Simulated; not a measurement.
# Tl6Lu2Na3OBr, r2SCAN: a self-consistent calculation at fixed positions

Program: an electronic-structure code (development build), plane waves with its own PAW datasets. The cell is a stack of two films. It was generated, and needn't be a real material.

## Input

Lengths are in Å, energies in eV and positions fractional. Keys for the starting density, mixing and convergence are left out.

```yaml
crystal:
  lattice:
    - [4.504405, 0.014346, -0.101236]
    - [-0.014346, -4.860608, -0.080353]
    - [-0.316201, 0.250976, 14.878203]
  atoms:
    - { symbol: Tl, position: [0.254806, 0.299226, 0.082996] }
    - { symbol: Tl, position: [0.281948, 0.270295, 0.394578] }
    - { symbol: Tl, position: [0.818768, 0.231653, 0.260823] }
    - { symbol: Tl, position: [0.864883, 0.245596, 0.571313] }
    - { symbol: Tl, position: [0.827373, 0.735942, 0.086395] }
    - { symbol: Tl, position: [0.779436, 0.741582, 0.39886] }
    - { symbol: Lu, position: [0.324758, 0.779742, 0.240977] }
    - { symbol: Lu, position: [0.368816, 0.740454, 0.582645] }
    - { symbol: Na, position: [0.120566, 0.330226, 0.8894] }
    - { symbol: Na, position: [0.571439, 0.917429, 0.902752] }
    - { symbol: Na, position: [0.616657, 0.385871, 0.752577] }
    - { symbol: O, position: [0.604861, 0.392172, 0.899536] }
    - { symbol: Br, position: [0.0241, 0.876481, 0.747762] }
kpoints:
  mp_grid: { grid: [4, 4, 2], shift: [0.0, 0.0, 0.5] }
magnetization:
  spin_polarized: false
scf:
  occupations: { method: fermi_dirac }
  lower_state_search: "off"
hamiltonian:
  pseudopotentials: { kind: paw }
  xc: r2scan
basis:
  ecutwfc: 500
```

## Result

- Free energy: -106069.1080 eV per cell, -8159.1622 eV per atom (its zero depends on the PAW datasets)
- Energy extrapolated to zero smearing: -106069.0274 eV per cell
- Valence electrons: 168
- k-points at the start of the run: 16
- Spin: not polarised

Electrons near each atom are the smooth valence density's integral over a sphere (radii in Å: Tl 1.40, Lu 1.40, Na 1.40, O 0.95, Br 1.40). The spheres may overlap, only waves up to 11 Å⁻¹ are summed, and the values aren't ionic charges.

| Atom | Electrons |
|---|---|
| Tl 1 | 11.31 |
| Tl 2 | 11.37 |
| Tl 3 | 11.43 |
| Tl 4 | 11.34 |
| Tl 5 | 11.33 |
| Tl 6 | 11.36 |
| Lu 7 | 22.77 |
| Lu 8 | 22.65 |
| Na 9 | 8.44 |
| Na 10 | 8.31 |
| Na 11 | 8.41 |
| O 12 | 5.56 |
| Br 13 | 6.12 |

Long-wave Fourier components of the smooth valence density, as its integral over the cell times exp(-iG·r), in electrons:

| h k l | d, Å | Re | Im |
|---|---|---|---|
| 0 0 1 | 14.861 | -11.6 | -17.7 |
| 0 0 2 | 7.431 | -6.15 | -6.08 |
| 0 0 3 | 4.954 | -5.06 | 29.8 |
| 0 1 0 | 4.859 | -5.38 | 14.0 |
| 0 1 -1 | 4.665 | -12.8 | -6.24 |
| 0 1 1 | 4.573 | 8.83 | -18.3 |
| 1 0 0 | 4.501 | -15.5 | -12.5 |
| 1 0 -1 | 4.361 | 14.8 | 10.1 |
| 1 0 1 | 4.256 | -6.64 | 0.46 |
| 0 1 -2 | 4.130 | -25.0 | -5.14 |
| 0 1 2 | 4.005 | 15.7 | -4.52 |
| 1 0 -2 | 3.927 | 14.7 | 3.33 |
| 1 0 2 | 3.777 | -9.42 | 2.27 |
| 0 0 4 | 3.715 | -13.1 | -18.7 |

This state isn't known to be the ground state.
